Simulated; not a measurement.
# C2B4Li3, a composed functional: a self-consistent calculation at fixed positions

Program: an electronic-structure code (development build), plane waves with its own PAW datasets. The cell is a crystal's, with a point defect. It was generated, and needn't be a real material.

## Input

Lengths are in Å, energies in eV and positions fractional. Keys for the starting density, mixing and convergence are left out.

```yaml
crystal:
  lattice:
    - [4.187868, 0.013572, 0.035376]
    - [0.013572, 4.183198, -0.013895]
    - [0.060733, -0.023855, 7.206523]
  atoms:
    - { symbol: C, position: [0.008734, 0.507504, 0.20572] }
    - { symbol: C, position: [0.498775, 0.00416, 0.785829] }
    - { symbol: B, position: [0.237986, 0.486787, 0.049436] }
    - { symbol: B, position: [0.495041, 0.765118, 0.951784] }
    - { symbol: B, position: [0.768758, 0.485366, 0.051817] }
    - { symbol: B, position: [0.492802, 0.248704, 0.944148] }
    - { symbol: Li, position: [0.006804, 0.005307, 0.494649] }
    - { symbol: Li, position: [0.494319, 0.496362, 0.501121] }
    - { symbol: Li, position: [0.505505, 0.009721, 0.211201] }
kpoints:
  mp_grid: { grid: [4, 4, 3], shift: [0.5, 0.0, 0.5] }
magnetization:
  spin_polarized: false
scf:
  occupations: { method: fermi_dirac }
  lower_state_search: "off"
hamiltonian:
  pseudopotentials: { kind: paw }
  xc: { exchange: pbe, correlation: pbe }
basis:
  ecutwfc: 420
```

## Result

- Free energy: -1734.1219 eV per cell, -192.6802 eV per atom (its zero depends on the PAW datasets)
- Energy extrapolated to zero smearing: -1734.0801 eV per cell
- Valence electrons: 29
- k-points at the start of the run: 24
- Spin: not polarised

Electrons near each atom are the smooth valence density's integral over a sphere (radii in Å: C 1.06, B 1.15, Li 1.40). The spheres may overlap, only waves up to 11 Å⁻¹ are summed, and the values aren't ionic charges.

| Atom | Electrons |
|---|---|
| C 1 | 3.97 |
| C 2 | 3.82 |
| B 3 | 3.59 |
| B 4 | 3.29 |
| B 5 | 3.35 |
| B 6 | 3.54 |
| Li 7 | 2.36 |
| Li 8 | 2.31 |
| Li 9 | 2.83 |

Long-wave Fourier components of the smooth valence density, as its integral over the cell times exp(-iG·r), in electrons:

| h k l | d, Å | Re | Im |
|---|---|---|---|
| 0 0 1 | 7.206 | 7.33 | -2.50 |
| 1 0 0 | 4.187 | -5.78 | -0.46 |
| 0 1 0 | 4.183 | -1.51 | -0.55 |
| 1 0 1 | 3.647 | -3.38 | -4.93 |
| 0 1 -1 | 3.628 | -2.88 | -4.80 |
| 0 1 1 | 3.607 | -2.74 | 4.40 |
| 0 0 2 | 3.603 | 2.70 | -1.05 |
| 1 0 -1 | 3.594 | -3.33 | 4.80 |
| 1 1 0 | 2.969 | -3.30 | 0.48 |
| 1 -1 0 | 2.950 | -3.23 | -0.10 |
| 1 0 2 | 2.754 | -0.18 | -2.58 |
| 1 1 1 | 2.752 | -4.89 | 1.85 |
| 1 -1 1 | 2.746 | -5.02 | 1.72 |
| 0 1 -2 | 2.739 | -3.30 | -2.80 |

This state isn't known to be the ground state.
